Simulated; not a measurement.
# PbO3ZrNiMn3N, a composed functional: a self-consistent calculation at fixed positions

Program: an electronic-structure code (development build), plane waves with its own PAW datasets. The cell is a stack of two films. It was generated, and needn't be a real material.

## Input

Lengths are in Å, energies in eV and positions fractional. Keys for the starting density, mixing and convergence are left out.

```yaml
crystal:
  lattice:
    - [5.855434, -0.011684, -0.007223]
    - [0.008225, -4.12527, -0.017985]
    - [-0.007819, 0.027656, 6.291836]
  atoms:
    - { symbol: Pb, position: [0.576683, 0.86932, 0.115643] }
    - { symbol: O, position: [0.801529, 0.363273, 0.383228] }
    - { symbol: O, position: [0.308821, 0.377029, 0.371452] }
    - { symbol: O, position: [0.054692, 0.869853, 0.123411] }
    - { symbol: Zr, position: [0.046185, 0.360487, 0.122407] }
    - { symbol: Ni, position: [0.811579, 0.745659, 0.891984], spin: 2.0 }
    - { symbol: Mn, position: [0.057242, 0.246216, 0.681427], spin: 4.5 }
    - { symbol: Mn, position: [0.555831, 0.253751, 0.681459], spin: 4.5 }
    - { symbol: Mn, position: [0.304063, 0.748745, 0.896568], spin: 4.5 }
    - { symbol: "N", position: [0.308395, 0.249739, 0.892088] }
kpoints:
  mp_grid: { grid: [3, 4, 3], shift: [0.0, 0.5, 0.5] }
magnetization:
  spin_polarized: true
scf:
  occupations: { method: fermi_dirac, width: 0.077 }
hamiltonian:
  pseudopotentials: { kind: paw }
  xc: { exchange: r2scan, correlation: pbe }
basis:
  ecutwfc: 500
```

## Result

- Free energy: -35756.4567 eV per cell, -3575.6457 eV per atom (its zero depends on the PAW datasets)
- Energy extrapolated to zero smearing: -35756.4231 eV per cell
- Valence electrons: 112
- k-points at the start of the run: 18
- Spin: collinear
- Total spin moment of the cell: about 4.8 μB

Electrons near each atom are the smooth valence density's integral over a sphere (radii in Å: Pb 1.40, O 0.95, Zr 1.40, Ni 1.38, Mn 1.40, N 1.02). The spheres may overlap, only waves up to 11 Å⁻¹ are summed, and the values aren't ionic charges. The spin moments are the program's own, from other spheres that don't overlap.

| Atom | Electrons | Spin moment, μB |
|---|---|---|
| Pb 1 | 12.53 | -0.01 |
| O 2 | 5.55 | -0.10 |
| O 3 | 5.54 | 0.08 |
| O 4 | 5.81 | -0.06 |
| Zr 5 | 10.38 | 0.01 |
| Ni 6 | 18.30 | 0.07 |
| Mn 7 | 14.10 | 3.63 |
| Mn 8 | 14.03 | 3.70 |
| Mn 9 | 15.03 | -3.27 |
| N 10 | 5.10 | -0.09 |

Long-wave Fourier components of the smooth valence density, as its integral over the cell times exp(-iG·r), in electrons:

| h k l | d, Å | Re | Im |
|---|---|---|---|
| 0 0 1 | 6.292 | 27.9 | 19.6 |
| 1 0 0 | 5.855 | 4.10 | -0.77 |
| 1 0 -1 | 4.292 | 2.38 | 1.75 |
| 1 0 1 | 4.281 | 3.03 | -3.26 |
| 0 1 0 | 4.125 | -2.70 | -3.37 |
| 0 1 -1 | 3.464 | 3.30 | 33.8 |
| 0 1 1 | 3.436 | 12.7 | 36.1 |
| 1 1 0 | 3.379 | -14.7 | -1.40 |
| 1 -1 0 | 3.366 | 3.94 | 6.33 |
| 0 0 2 | 3.146 | -5.82 | 2.58 |
| 1 1 -1 | 2.987 | -7.63 | -1.85 |
| 1 -1 1 | 2.975 | 10.6 | 9.88 |
| 1 1 1 | 2.966 | -14.8 | 0.28 |
| 1 -1 -1 | 2.961 | -5.23 | -1.96 |

This state isn't known to be the ground state.
